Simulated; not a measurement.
# TlClO4, PBE with spin-orbit coupling: a self-consistent calculation at fixed positions

Program: an electronic-structure code (development build), plane waves with its own PAW datasets. The cell is strained, with displaced atoms. It was generated, and needn't be a real material.

## Input

Lengths are in Å, energies in eV and positions fractional. Keys for the starting density, mixing and convergence are left out.

```yaml
crystal:
  lattice:
    - [0.114228, 4.004607, 3.933056]
    - [3.843141, 0.075865, 3.971419]
    - [3.809029, 4.008859, 0.109976]
  atoms:
    - { symbol: Tl, position: [0.488274, 0.487381, 0.503823] }
    - { symbol: Cl, position: [0.996692, 0.00774, 0.01866] }
    - { symbol: O, position: [0.116676, 0.125958, 0.122197] }
    - { symbol: O, position: [0.62212, 0.131876, 0.118925] }
    - { symbol: O, position: [0.1385, 0.109336, 0.591568] }
    - { symbol: O, position: [0.117279, 0.62343, 0.144907] }
kpoints:
  mp_grid: { grid: [4, 4, 4], shift: [0.0, 0.5, 0.5] }
magnetization:
  noncollinear: true
  spin_orbit: true
scf:
  occupations: { method: methfessel_paxton, width: 0.0645 }
hamiltonian:
  pseudopotentials: { kind: paw_fr }
  xc: pbe
basis:
  ecutwfc: 420
```

## Result

- Free energy: -14817.2014 eV per cell, -2469.5336 eV per atom (its zero depends on the PAW datasets)
- Energy extrapolated to zero smearing: -14817.2014 eV per cell
- Valence electrons: 44
- k-points at the start of the run: 32
- Spin: spinor wavefunctions, with every site's spin moment under 0.01 μB

Electrons near each atom are the smooth valence density's integral over a sphere (radii in Å: Tl 1.40, Cl 1.28, O 0.95). The spheres may overlap, only waves up to 11 Å⁻¹ are summed, and the values aren't ionic charges.

| Atom | Electrons |
|---|---|
| Tl 1 | 11.07 |
| Cl 2 | 7.46 |
| O 3 | 5.64 |
| O 4 | 5.52 |
| O 5 | 5.35 |
| O 6 | 5.47 |

Long-wave Fourier components of the smooth valence density, as its integral over the cell times exp(-iG·r), in electrons:

| h k l | d, Å | Re | Im |
|---|---|---|---|
| 1 1 1 | 4.592 | 2.30 | 5.94 |
| 0 1 0 | 4.476 | 2.77 | -8.18 |
| 0 0 1 | 4.420 | 1.55 | -8.70 |
| 1 0 0 | 4.411 | 2.64 | -7.95 |
| 1 0 1 | 3.968 | 12.0 | 0.09 |
| 1 1 0 | 3.895 | 12.9 | 1.23 |
| 0 1 1 | 3.766 | 11.5 | -0.34 |
| 2 1 1 | 2.804 | 8.79 | 0.82 |
| 1 2 1 | 2.761 | 8.41 | 1.95 |
| 1 1 2 | 2.760 | 8.94 | -2.71 |
| 0 1 -1 | 2.755 | 8.81 | 0.29 |
| 1 -1 0 | 2.704 | 8.49 | -0.76 |
| 1 0 -1 | 2.657 | 8.43 | 2.99 |
| 2 1 2 | 2.411 | -10.0 | 1.95 |

This state isn't known to be the ground state.
